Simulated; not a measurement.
# Si2CaCo2, HSE06: a self-consistent calculation at fixed positions

Program: an electronic-structure code (development build), plane waves with its own PAW datasets. The cell is a known structure type with other elements put in, at an estimated volume. It was generated, and needn't be a real material.

## Input

Lengths are in Å, energies in eV and positions fractional. Keys for the starting density, mixing and convergence are left out.

```yaml
crystal:
  lattice:
    - [0.0, 3.830183, 0.0]
    - [3.830183, 0.0, 0.0]
    - [1.915092, 1.915092, -4.729696]
  atoms:
    - { symbol: Si, position: [0.377, 0.377, 0.246] }
    - { symbol: Si, position: [0.623, 0.623, 0.754] }
    - { symbol: Ca, position: [0.0, 0.0, 0.0] }
    - { symbol: Co, position: [0.75, 0.25, 0.5], spin: 3.0 }
    - { symbol: Co, position: [0.25, 0.75, 0.5], spin: -3.0 }
kpoints:
  mp_grid: { grid: [5, 5, 4], shift: [0, 0, 0] }
magnetization:
  spin_polarized: true
scf:
  occupations: { method: fermi_dirac }
hamiltonian:
  pseudopotentials: { kind: paw }
  xc: hse06
basis:
  ecutwfc: 420
```

## Result

- Free energy: -13340.2985 eV per cell, -2668.0597 eV per atom (its zero depends on the PAW datasets)
- Energy extrapolated to zero smearing: -13340.2723 eV per cell
- Valence electrons: 52
- k-points at the start of the run: 33
- Spin: collinear
- Total spin moment of the cell: about 0.0 μB

Electrons near each atom are the smooth valence density's integral over a sphere (radii in Å: Si 1.40, Ca 1.40, Co 1.39). The spheres may overlap, only waves up to 11 Å⁻¹ are summed, and the values aren't ionic charges. The spin moments are the program's own, from other spheres that don't overlap.

| Atom | Electrons | Spin moment, μB |
|---|---|---|
| Si 1 | 3.95 | 0.00 |
| Si 2 | 3.95 | 0.00 |
| Ca 3 | 8.71 | 0.00 |
| Co 4 | 17.24 | 1.28 |
| Co 5 | 17.24 | -1.28 |

Long-wave Fourier components of the smooth valence density, as its integral over the cell times exp(-iG·r), in electrons:

| h k l | d, Å | Re | Im |
|---|---|---|---|
| 0 0 1 | 4.730 | -22.2 | 0.00 |
| 0 1 0 | 3.550 | 4.12 | 0.00 |
| 0 1 1 | 3.550 | 4.13 | 0.00 |
| 1 0 0 | 3.550 | 4.12 | 0.00 |
| 1 0 1 | 3.550 | 4.13 | 0.00 |
| 1 1 1 | 2.708 | -17.2 | 0.00 |
| 1 -1 0 | 2.708 | -17.2 | 0.00 |
| 0 1 2 | 2.434 | 5.24 | 0.00 |
| 1 0 2 | 2.434 | 5.24 | 0.00 |
| 0 1 -1 | 2.434 | 5.24 | 0.00 |
| 1 0 -1 | 2.434 | 5.24 | 0.00 |
| 0 0 2 | 2.365 | 25.3 | 0.00 |
| 1 1 0 | 2.350 | 26.1 | 0.00 |
| 1 1 2 | 2.350 | 26.1 | 0.00 |

This state isn't known to be the ground state.
